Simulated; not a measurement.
# Mg2Cu4O6, r2SCAN: a self-consistent calculation at fixed positions

Program: an electronic-structure code (development build), plane waves with its own PAW datasets. The cell is a slab in vacuum. It was generated, and needn't be a real material.

## Input

Lengths are in Å, energies in eV and positions fractional. Keys for the starting density, mixing and convergence are left out.

```yaml
crystal:
  lattice:
    - [3.176106, 0.0, 0.0]
    - [0.23165, 8.952466, 0.0]
    - [0.0, 0.0, 16.98123]
  atoms:
    - { symbol: Mg, position: [0.622921, 0.268828, 0.180167] }
    - { symbol: Mg, position: [0.361445, 0.750388, 0.062253] }
    - { symbol: Cu, position: [0.19607, 0.088976, 0.059187] }
    - { symbol: Cu, position: [0.159732, 0.423775, 0.058736] }
    - { symbol: Cu, position: [0.806498, 0.933521, 0.179763] }
    - { symbol: Cu, position: [0.831024, 0.600076, 0.181777] }
    - { symbol: O, position: [0.539081, 0.248226, 0.063787] }
    - { symbol: O, position: [0.428179, 0.763359, 0.182223] }
    - { symbol: O, position: [0.119758, 0.104001, 0.181853] }
    - { symbol: O, position: [0.116699, 0.422041, 0.177372] }
    - { symbol: O, position: [0.8791, 0.901902, 0.063656] }
    - { symbol: O, position: [0.871384, 0.601835, 0.062844] }
kpoints:
  mp_grid: { grid: [6, 2, 1], shift: [0.0, 0.0, 0.0] }
magnetization:
  spin_polarized: false
scf:
  occupations: { method: fermi_dirac }
  lower_state_search: "off"
hamiltonian:
  pseudopotentials: { kind: paw }
  xc: r2scan
basis:
  ecutwfc: 500
```

## Result

- Free energy: -33786.0260 eV per cell, -2815.5022 eV per atom (its zero depends on the PAW datasets)
- Energy extrapolated to zero smearing: -33785.8747 eV per cell
- Valence electrons: 132
- k-points at the start of the run: 8
- Spin: not polarised

Electrons near each atom are the smooth valence density's integral over a sphere (radii in Å: Mg 1.40, Cu 1.40, O 0.95). The spheres may overlap, only waves up to 11 Å⁻¹ are summed, and the values aren't ionic charges.

| Atom | Electrons |
|---|---|
| Mg 1 | 9.43 |
| Mg 2 | 9.56 |
| Cu 3 | 18.82 |
| Cu 4 | 18.93 |
| Cu 5 | 18.87 |
| Cu 6 | 19.00 |
| O 7 | 5.69 |
| O 8 | 5.64 |
| O 9 | 5.67 |
| O 10 | 5.72 |
| O 11 | 5.68 |
| O 12 | 5.72 |

Long-wave Fourier components of the smooth valence density, as its integral over the cell times exp(-iG·r), in electrons:

| h k l | d, Å | Re | Im |
|---|---|---|---|
| 0 0 1 | 16.981 | 88.2 | -83.5 |
| 0 1 0 | 8.953 | 0.25 | 0.68 |
| 0 0 2 | 8.491 | 5.06 | -92.3 |
| 0 1 1 | 7.919 | 4.94 | -4.49 |
| 0 1 -1 | 7.919 | -5.26 | -3.33 |
| 0 1 2 | 6.161 | 0.33 | -11.8 |
| 0 1 -2 | 6.161 | -2.19 | -11.0 |
| 0 0 3 | 5.660 | -33.3 | -39.3 |
| 0 1 3 | 4.784 | -9.96 | -10.8 |
| 0 1 -3 | 4.784 | 7.64 | -11.7 |
| 0 2 0 | 4.476 | 13.9 | -2.89 |
| 0 2 1 | 4.328 | 7.35 | -10.3 |
| 0 2 -1 | 4.328 | 11.2 | 7.01 |
| 0 0 4 | 4.245 | -7.23 | -0.80 |

This state isn't known to be the ground state.
